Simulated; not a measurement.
# Cs2Pr2Zn2Te6, PBE: a self-consistent calculation at fixed positions

Program: an electronic-structure code (development build), plane waves with its own PAW datasets. The cell is a slab in vacuum. It was generated, and needn't be a real material.

## Input

Lengths are in Å, energies in eV and positions fractional. Keys for the starting density, mixing and convergence are left out.

```yaml
crystal:
  lattice:
    - [4.620364, 0.0, 0.0]
    - [2.20872, 8.452221, 0.0]
    - [0.0, 0.0, 23.053569]
  atoms:
    - { symbol: Cs, position: [0.752799, 0.500255, 0.316147] }
    - { symbol: Cs, position: [0.2983, 0.49409, 0.064201] }
    - { symbol: Pr, position: [0.002433, 0.043558, 0.445263] }
    - { symbol: Pr, position: [0.020498, 0.016158, 0.185443] }
    - { symbol: Zn, position: [0.437304, 0.106957, 0.301196] }
    - { symbol: Zn, position: [0.542652, 0.912746, 0.04936] }
    - { symbol: Te, position: [0.40729, 0.268185, 0.413517] }
    - { symbol: Te, position: [0.631269, 0.742232, 0.152564] }
    - { symbol: Te, position: [0.654048, 0.76162, 0.480754] }
    - { symbol: Te, position: [0.384759, 0.230619, 0.226386] }
    - { symbol: Te, position: [0.060612, 0.908361, 0.315324] }
    - { symbol: Te, position: [0.06361, 0.091935, 0.044539] }
kpoints:
  mp_grid: { grid: [4, 2, 1], shift: [0.5, 0.5, 0.0] }
magnetization:
  spin_polarized: false
scf:
  occupations: { method: fermi_dirac }
  lower_state_search: "off"
hamiltonian:
  pseudopotentials: { kind: paw }
  xc: pbe
basis:
  ecutwfc: 420
```

## Result

- Free energy: -73734.7216 eV per cell, -6144.5601 eV per atom (its zero depends on the PAW datasets)
- Energy extrapolated to zero smearing: -73734.1654 eV per cell
- Valence electrons: 164
- k-points at the start of the run: 4
- Spin: not polarised

Electrons near each atom are the smooth valence density's integral over a sphere (radii in Å: Cs 1.40, Pr 1.40, Zn 1.40, Te 1.40). The spheres may overlap, only waves up to 11 Å⁻¹ are summed, and the values aren't ionic charges.

| Atom | Electrons |
|---|---|
| Cs 1 | 6.68 |
| Cs 2 | 6.68 |
| Pr 3 | 10.32 |
| Pr 4 | 10.38 |
| Zn 5 | 11.77 |
| Zn 6 | 11.14 |
| Te 7 | 14.17 |
| Te 8 | 14.13 |
| Te 9 | 14.00 |
| Te 10 | 14.63 |
| Te 11 | 14.15 |
| Te 12 | 14.18 |

Long-wave Fourier components of the smooth valence density, as the integral over the cell of the density times exp(-iG·r), in electrons:

| h k l | d, Å | Re | Im |
|---|---|---|---|
| 0 0 1 | 23.054 | -3.92 | -100 |
| 0 0 2 | 11.527 | 6.04 | 0.63 |
| 0 1 0 | 8.452 | 51.0 | -5.25 |
| 0 1 1 | 7.936 | -5.86 | -27.6 |
| 0 1 -1 | 7.936 | 14.2 | 33.6 |
| 0 0 3 | 7.684 | -0.42 | -29.3 |
| 0 1 2 | 6.816 | 19.1 | 12.5 |
| 0 1 -2 | 6.816 | -14.9 | 12.8 |
| 0 0 4 | 5.763 | 16.9 | -5.22 |
| 0 1 3 | 5.686 | 12.6 | -24.1 |
| 0 1 -3 | 5.686 | 2.26 | -13.8 |
| 0 1 4 | 4.762 | 20.4 | -13.9 |
| 0 1 -4 | 4.762 | 8.13 | 2.14 |
| 0 0 5 | 4.611 | -6.04 | -32.4 |

This state isn't known to be the ground state. Spin polarisation was switched off, and a magnetic state may lie much lower.
